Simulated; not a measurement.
# CuZn, r2SCAN: a self-consistent calculation at fixed positions

Program: an electronic-structure code (development build), plane waves with its own PAW datasets. The cell matches entry 9008814 of the Crystallography Open Database, at 1.012 times its volume per atom.

## Input

Lengths are in Å, energies in eV and positions fractional. Keys for the starting density, mixing and convergence are left out.

```yaml
crystal:
  lattice:
    - [2.956418, 0.0, 0.0]
    - [0.0, 2.956418, 0.0]
    - [0.0, 0.0, 2.956418]
  atoms:
    - { symbol: Cu, position: [0.0, 0.0, 0.0] }
    - { symbol: Zn, position: [0.5, 0.5, 0.5] }
kpoints:
  mp_grid: { grid: [6, 6, 6], shift: [0.5, 0.5, 0.5] }
magnetization:
  spin_polarized: false
scf:
  occupations: { method: cold, width: 0.0336 }
  lower_state_search: "off"
hamiltonian:
  pseudopotentials: { kind: paw }
  xc: r2scan
basis:
  ecutwfc: 500
```

## Result

- Free energy: -9957.1774 eV per cell, -4978.5887 eV per atom (its zero depends on the PAW datasets)
- Energy extrapolated to zero smearing: -9957.1773 eV per cell
- Valence electrons: 31
- k-points at the start of the run: 10
- Spin: not polarised

Electrons near each atom are the smooth valence density's integral over a sphere (radii in Å: Cu 1.40, Zn 1.40). The spheres may overlap, only waves up to 11 Å⁻¹ are summed, and the values aren't ionic charges.

| Atom | Electrons |
|---|---|
| Cu 1 | 18.82 |
| Zn 2 | 11.66 |

Long-wave Fourier components of the smooth valence density, as its integral over the cell times exp(-iG·r), in electrons:

| h k l | d, Å | Re | Im |
|---|---|---|---|
| 0 0 1 | 2.956 | 6.11 | 0.00 |
| 0 1 0 | 2.956 | 6.11 | 0.00 |
| 1 0 0 | 2.956 | 6.11 | 0.00 |
| 0 1 1 | 2.091 | 18.3 | 0.00 |
| 0 1 -1 | 2.091 | 18.3 | 0.00 |
| 1 0 1 | 2.091 | 18.3 | 0.00 |
| 1 0 -1 | 2.091 | 18.3 | 0.00 |
| 1 1 0 | 2.091 | 18.3 | 0.00 |
| 1 -1 0 | 2.091 | 18.3 | 0.00 |
| 1 1 1 | 1.707 | 4.36 | 0.00 |
| 1 1 -1 | 1.707 | 4.36 | 0.00 |
| 1 -1 1 | 1.707 | 4.36 | 0.00 |
| 1 -1 -1 | 1.707 | 4.36 | 0.00 |
| 0 0 2 | 1.478 | 13.3 | 0.00 |

This state isn't known to be the ground state.
